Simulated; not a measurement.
# F6Br2, a composed functional: a self-consistent calculation at fixed positions

Program: an electronic-structure code (development build), plane waves with its own PAW datasets. The cell is a known structure type with other elements put in, at an estimated volume, with no exact symmetry. It was generated, and needn't be a real material.

## Input

Lengths are in Å, energies in eV and positions fractional. Keys for the starting density, mixing and convergence are left out.

```yaml
crystal:
  lattice:
    - [2.57805186, 3.45552979, -0.03648207]
    - [2.680367, -3.5299727, 0.08032463]
    - [-0.05463971, 0.10591757, -7.08444972]
  atoms:
    - { symbol: F, position: [0.114276, 0.874901, 0.028737] }
    - { symbol: F, position: [0.870308, 0.116197, 0.522114] }
    - { symbol: F, position: [0.563076, 0.433362, 0.787172] }
    - { symbol: F, position: [0.429666, 0.534523, 0.281484] }
    - { symbol: F, position: [0.242507, 0.759189, 0.695752] }
    - { symbol: F, position: [0.754321, 0.24339, 0.191308] }
    - { symbol: Br, position: [0.336326, 0.655131, 0.927116] }
    - { symbol: Br, position: [0.65352, 0.346203, 0.436599] }
kpoints:
  mp_grid: { grid: [4, 4, 3], shift: [0.0, 0.0, 0.5] }
magnetization:
  spin_polarized: false
scf:
  occupations: { method: fermi_dirac }
  lower_state_search: "off"
hamiltonian:
  pseudopotentials: { kind: paw }
  xc: { exchange: b88, correlation: lda }
basis:
  ecutwfc: 420
```

## Result

- Free energy: -10572.4162 eV per cell, -1321.5520 eV per atom (its zero depends on the PAW datasets)
- Energy extrapolated to zero smearing: -10572.4162 eV per cell
- Valence electrons: 56
- k-points at the start of the run: 26
- Spin: not polarised

Electrons near each atom are the smooth valence density's integral over a sphere (radii in Å: F 0.96, Br 1.40). The spheres may overlap, only waves up to 11 Å⁻¹ are summed, and the values aren't ionic charges.

| Atom | Electrons |
|---|---|
| F 1 | 6.79 |
| F 2 | 6.78 |
| F 3 | 6.74 |
| F 4 | 6.73 |
| F 5 | 6.68 |
| F 6 | 6.65 |
| Br 7 | 7.24 |
| Br 8 | 7.05 |

Long-wave Fourier components of the smooth valence density, as its integral over the cell times exp(-iG·r), in electrons:

| h k l | d, Å | Re | Im |
|---|---|---|---|
| 0 0 1 | 7.081 | 0.24 | 0.01 |
| 0 1 0 | 4.258 | -6.72 | -0.95 |
| 1 0 0 | 4.143 | -6.25 | 0.05 |
| 0 1 -1 | 3.701 | 8.17 | 8.04 |
| 0 1 1 | 3.599 | -8.67 | 8.36 |
| 1 0 1 | 3.586 | 7.59 | -8.19 |
| 1 0 -1 | 3.566 | -6.91 | -7.72 |
| 0 0 2 | 3.541 | -3.98 | -1.32 |
| 1 -1 0 | 3.490 | -4.80 | -0.96 |
| 1 -1 1 | 3.170 | 4.24 | -8.17 |
| 1 -1 -1 | 3.093 | -4.38 | -6.56 |
| 0 1 -2 | 2.765 | 13.5 | 9.31 |
| 1 0 2 | 2.700 | 13.8 | -7.19 |
| 1 0 -2 | 2.683 | 13.4 | 9.09 |

This state isn't known to be the ground state.
